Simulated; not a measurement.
# Rb4Sc4S8, r2SCAN: a self-consistent calculation at fixed positions

Program: an electronic-structure code (development build), plane waves with its own PAW datasets. The cell is a slab in vacuum. It was generated, and needn't be a real material.

## Input

Lengths are in Å, energies in eV and positions fractional. Keys for the starting density, mixing and convergence are left out.

```yaml
crystal:
  lattice:
    - [7.891046, 0.0, 0.0]
    - [-0.731771, 3.639043, 0.0]
    - [0.0, 0.0, 23.849057]
  atoms:
    - { symbol: Rb, position: [0.988806, 0.333948, 0.089629] }
    - { symbol: Rb, position: [0.91696, 0.775377, 0.223467] }
    - { symbol: Rb, position: [0.86144, 0.249285, 0.36328] }
    - { symbol: Rb, position: [0.829508, 0.717224, 0.494297] }
    - { symbol: Sc, position: [0.498956, 0.50975, 0.019944] }
    - { symbol: Sc, position: [0.446847, 0.057045, 0.149497] }
    - { symbol: Sc, position: [0.391113, 0.52559, 0.293261] }
    - { symbol: Sc, position: [0.379568, 0.021181, 0.435117] }
    - { symbol: S, position: [0.626219, 0.650336, 0.116816] }
    - { symbol: S, position: [0.606322, 0.120857, 0.250873] }
    - { symbol: S, position: [0.536749, 0.55326, 0.388262] }
    - { symbol: S, position: [0.507493, 0.081589, 0.525523] }
    - { symbol: S, position: [0.317866, 0.979709, 0.056485] }
    - { symbol: S, position: [0.256201, 0.491662, 0.189012] }
    - { symbol: S, position: [0.208221, 0.909353, 0.331987] }
    - { symbol: S, position: [0.174011, 0.417514, 0.460495] }
kpoints:
  mp_grid: { grid: [3, 5, 1], shift: [0.5, 0.0, 0.0] }
magnetization:
  spin_polarized: false
scf:
  occupations: { method: fermi_dirac }
  lower_state_search: "off"
hamiltonian:
  pseudopotentials: { kind: paw }
  xc: r2scan
basis:
  ecutwfc: 500
```

## Result

- Free energy: -28944.8325 eV per cell, -1809.0520 eV per atom (its zero depends on the PAW datasets)
- Energy extrapolated to zero smearing: -28944.6966 eV per cell
- Valence electrons: 128
- k-points at the start of the run: 8
- Spin: not polarised

Electrons near each atom are the smooth valence density's integral over a sphere (radii in Å: Rb 1.40, Sc 1.40, S 1.32). The spheres may overlap, only waves up to 11 Å⁻¹ are summed, and the values aren't ionic charges.

| Atom | Electrons |
|---|---|
| Rb 1 | 7.48 |
| Rb 2 | 7.51 |
| Rb 3 | 7.50 |
| Rb 4 | 7.49 |
| Sc 5 | 9.48 |
| Sc 6 | 9.72 |
| Sc 7 | 9.53 |
| Sc 8 | 9.76 |
| S 9 | 5.51 |
| S 10 | 5.39 |
| S 11 | 5.53 |
| S 12 | 5.16 |
| S 13 | 5.52 |
| S 14 | 5.45 |
| S 15 | 5.42 |
| S 16 | 5.31 |

Long-wave Fourier components of the smooth valence density, as its integral over the cell times exp(-iG·r), in electrons:

| h k l | d, Å | Re | Im |
|---|---|---|---|
| 0 0 1 | 23.849 | -8.44 | -72.3 |
| 0 0 2 | 11.925 | 11.5 | -2.84 |
| 0 0 3 | 7.950 | -8.34 | -22.3 |
| 1 0 0 | 7.736 | -28.2 | -10.9 |
| 1 0 1 | 7.359 | -12.7 | 11.5 |
| 1 0 -1 | 7.359 | 3.70 | -13.8 |
| 1 0 2 | 6.490 | -4.31 | 2.66 |
| 1 0 -2 | 6.490 | -9.75 | -2.36 |
| 0 0 4 | 5.962 | 6.25 | -2.86 |
| 1 0 3 | 5.544 | -9.69 | 0.70 |
| 1 0 -3 | 5.544 | 2.37 | -7.31 |
| 0 0 5 | 4.770 | -6.18 | -8.28 |
| 1 0 4 | 4.723 | -1.59 | 2.46 |
| 1 0 -4 | 4.723 | -5.54 | -0.20 |

This state isn't known to be the ground state.
